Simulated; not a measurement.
# K2CaC2O6, LDA: a self-consistent calculation at fixed positions

Program: an electronic-structure code (development build), plane waves with its own PAW datasets. The cell is a slab in vacuum. It was generated, and needn't be a real material.

## Input

Lengths are in Å, energies in eV and positions fractional. Keys for the starting density, mixing and convergence are left out.

```yaml
crystal:
  lattice:
    - [5.392103, 0.0, 0.0]
    - [-2.548624, 6.296903, 0.0]
    - [0.0, 0.0, 19.10510593]
  atoms:
    - { symbol: K, position: [0.493635, 0.492586, 0.54811182] }
    - { symbol: K, position: [0.884486, 0.285696, 0.4426831] }
    - { symbol: Ca, position: [0.203661, 0.900804, 0.49972594] }
    - { symbol: C, position: [0.631185, 0.745292, 0.40500331] }
    - { symbol: C, position: [0.775829, 0.050936, 0.5949967] }
    - { symbol: O, position: [0.417742, 0.728254, 0.43307737] }
    - { symbol: O, position: [0.827983, 0.719629, 0.42126439] }
    - { symbol: O, position: [0.094119, 0.630989, 0.57652508] }
    - { symbol: O, position: [0.991556, 0.087852, 0.56472767] }
    - { symbol: O, position: [0.363745, 0.225936, 0.42226068] }
    - { symbol: O, position: [0.576343, 0.079903, 0.56971979] }
kpoints:
  mp_grid: { grid: [4, 3, 1], shift: [0.0, 0.5, 0.0] }
magnetization:
  spin_polarized: false
scf:
  occupations: { method: fermi_dirac }
hamiltonian:
  pseudopotentials: { kind: paw }
  xc: lda
basis:
  ecutwfc: 420
```

## Result

- Free energy: -8577.7854 eV per cell, -779.7987 eV per atom (its zero depends on the PAW datasets)
- Energy extrapolated to zero smearing: -8577.6158 eV per cell
- Valence electrons: 72
- k-points at the start of the run: 7
- Spin: not polarised

Electrons near each atom are the smooth valence density's integral over a sphere (radii in Å: K 1.40, Ca 1.40, C 1.06, O 0.95). The spheres may overlap, only waves up to 11 Å⁻¹ are summed, and the values aren't ionic charges.

| Atom | Electrons |
|---|---|
| K 1 | 7.83 |
| K 2 | 7.83 |
| Ca 3 | 8.60 |
| C 4 | 5.61 |
| C 5 | 5.24 |
| O 6 | 5.90 |
| O 7 | 5.98 |
| O 8 | 5.37 |
| O 9 | 5.91 |
| O 10 | 5.36 |
| O 11 | 5.87 |

Long-wave Fourier components of the smooth valence density, as its integral over the cell times exp(-iG·r), in electrons:

| h k l | d, Å | Re | Im |
|---|---|---|---|
| 0 0 1 | 19.105 | -65.1 | -0.86 |
| 0 0 2 | 9.553 | 46.5 | 1.27 |
| 0 0 3 | 6.368 | -22.0 | -0.95 |
| 0 1 0 | 6.297 | 5.42 | 3.29 |
| 0 1 1 | 5.980 | -2.59 | -0.20 |
| 0 1 -1 | 5.980 | -7.32 | -5.58 |
| 0 1 2 | 5.257 | -0.06 | -2.50 |
| 0 1 -2 | 5.257 | 7.61 | 6.33 |
| 1 0 0 | 4.998 | -1.67 | -0.58 |
| 1 -1 0 | 4.914 | -0.09 | 0.51 |
| 1 0 1 | 4.835 | 2.03 | 3.76 |
| 1 0 -1 | 4.835 | 0.74 | -0.87 |
| 0 0 4 | 4.776 | -1.48 | -0.04 |
| 1 -1 1 | 4.759 | -1.00 | -3.33 |

This state isn't known to be the ground state.
